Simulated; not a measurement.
# F2Ba2O2Pd, a composed functional: a self-consistent calculation at fixed positions

Program: an electronic-structure code (development build), plane waves with its own PAW datasets. The cell is strained, with displaced atoms. It was generated, and needn't be a real material.

## Input

Lengths are in Å, energies in eV and positions fractional. Keys for the starting density, mixing and convergence are left out.

```yaml
crystal:
  lattice:
    - [0.00331, 4.133755, 0.002732]
    - [4.139549, 0.00331, 0.00237]
    - [2.067409, 2.063899, -7.011623]
  atoms:
    - { symbol: F, position: [0.797125, 0.251836, 0.508196] }
    - { symbol: F, position: [0.233589, 0.751825, 0.498993] }
    - { symbol: Ba, position: [0.39742, 0.363765, 0.268495] }
    - { symbol: Ba, position: [0.622398, 0.647073, 0.717012] }
    - { symbol: O, position: [0.550751, 0.019891, 0.988353] }
    - { symbol: O, position: [0.981609, 0.509216, 0.997664] }
    - { symbol: Pd, position: [0.003092, 0.998345, 0.002558] }
kpoints:
  mp_grid: { grid: [5, 5, 3], shift: [0.5, 0.5, 0.5] }
magnetization:
  spin_polarized: false
scf:
  occupations: { method: fermi_dirac }
  lower_state_search: "off"
hamiltonian:
  pseudopotentials: { kind: paw }
  xc: { exchange: { pbe: 0.53, rpw86: 0.47 }, correlation: lyp }
basis:
  ecutwfc: 420
```

## Result

- Free energy: -21707.2241 eV per cell, -3101.0320 eV per atom (its zero depends on the PAW datasets)
- Energy extrapolated to zero smearing: -21707.1842 eV per cell
- Valence electrons: 64
- k-points at the start of the run: 38
- Spin: not polarised

Electrons near each atom are the smooth valence density's integral over a sphere (radii in Å: F 0.96, Ba 1.40, O 0.95, Pd 1.40). The spheres may overlap, only waves up to 11 Å⁻¹ are summed, and the values aren't ionic charges.

| Atom | Electrons |
|---|---|
| F 1 | 6.73 |
| F 2 | 6.73 |
| Ba 3 | 7.40 |
| Ba 4 | 7.42 |
| O 5 | 5.67 |
| O 6 | 5.65 |
| Pd 7 | 17.50 |

Long-wave Fourier components of the smooth valence density, as the integral over the cell of the density times exp(-iG·r), in electrons:

| h k l | d, Å | Re | Im |
|---|---|---|---|
| 0 0 1 | 7.014 | 11.9 | 0.45 |
| 0 1 0 | 3.971 | 7.10 | 0.03 |
| 0 1 1 | 3.969 | 7.12 | -0.22 |
| 1 0 0 | 3.967 | 8.49 | 2.22 |
| 1 0 1 | 3.964 | 5.60 | 1.84 |
| 0 0 2 | 3.507 | 26.1 | -0.87 |
| 0 1 -1 | 3.101 | 17.8 | -0.75 |
| 1 0 -1 | 3.099 | 15.8 | 1.75 |
| 0 1 2 | 3.098 | 17.3 | 0.33 |
| 1 0 2 | 3.095 | 21.5 | 0.59 |
| 1 1 1 | 2.927 | -1.26 | 2.06 |
| 1 -1 0 | 2.923 | -1.60 | 0.46 |
| 1 1 0 | 2.703 | 12.7 | 0.37 |
| 1 1 2 | 2.700 | 10.7 | -1.13 |

This state isn't known to be the ground state.
